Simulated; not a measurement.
# LaH5, r2SCAN: a self-consistent calculation at fixed positions

Program: an electronic-structure code (development build), plane waves with its own PAW datasets. The system is an isolated atom, molecule or cluster in a periodic box.

## Input

Lengths are in Å, energies in eV and positions fractional. Keys for the starting density, mixing and convergence are left out.

```yaml
crystal:
  lattice:
    - [12.743802, 0.0, 0.0]
    - [0.0, 12.743802, 0.0]
    - [0.0, 0.0, 12.743802]
  atoms:
    - { symbol: La, position: [0.5, 0.5, 0.5] }
    - { symbol: H, position: [0.672837757, 0.5, 0.5] }
    - { symbol: H, position: [0.413581121, 0.649681888, 0.5] }
    - { symbol: H, position: [0.413581121, 0.350318112, 0.5] }
    - { symbol: H, position: [0.5, 0.5, 0.672837757] }
    - { symbol: H, position: [0.5, 0.5, 0.327162243] }
kpoints:
  mp_grid: { grid: [1, 1, 1], shift: [0.0, 0.0, 0.0] }
magnetization:
  spin_polarized: false
scf:
  occupations: { method: gaussian, width: 0.0595 }
  lower_state_search: "off"
hamiltonian:
  pseudopotentials: { kind: paw }
  xc: r2scan
basis:
  ecutwfc: 500
```

## Result

- Free energy: -6337.3950 eV per cell, -1056.2325 eV per atom (its zero depends on the PAW datasets)
- Energy extrapolated to zero smearing: -6337.3523 eV per cell
- Valence electrons: 16
- k-points at the start of the run: 1
- Spin: not polarised

Electrons near each atom are the smooth valence density's integral over a sphere (radii in Å: La 1.40, H 0.66). The spheres may overlap, only waves up to 11 Å⁻¹ are summed, and the values aren't ionic charges.

| Atom | Electrons |
|---|---|
| La 1 | 8.16 |
| H 2 | 0.59 |
| H 3 | 0.59 |
| H 4 | 0.59 |
| H 5 | 0.56 |
| H 6 | 0.56 |

Long-wave Fourier components of the smooth valence density, as its integral over the cell times exp(-iG·r), in electrons:

| h k l | d, Å | Re | Im |
|---|---|---|---|
| 0 0 1 | 12.744 | -14.1 | 0.00 |
| 0 1 0 | 12.744 | -14.3 | 0.00 |
| 1 0 0 | 12.744 | -14.3 | -0.19 |
| 0 1 1 | 9.011 | 12.5 | 0.00 |
| 0 1 -1 | 9.011 | 12.5 | 0.00 |
| 1 0 1 | 9.011 | 12.4 | 0.18 |
| 1 0 -1 | 9.011 | 12.4 | 0.18 |
| 1 1 0 | 9.011 | 12.8 | -0.34 |
| 1 -1 0 | 9.011 | 12.8 | -0.34 |
| 1 1 1 | 7.358 | -11.1 | 0.33 |
| 1 1 -1 | 7.358 | -11.1 | 0.33 |
| 1 -1 1 | 7.358 | -11.1 | 0.33 |
| 1 -1 -1 | 7.358 | -11.1 | 0.33 |
| 0 0 2 | 6.372 | 10.1 | 0.00 |

This state isn't known to be the ground state.
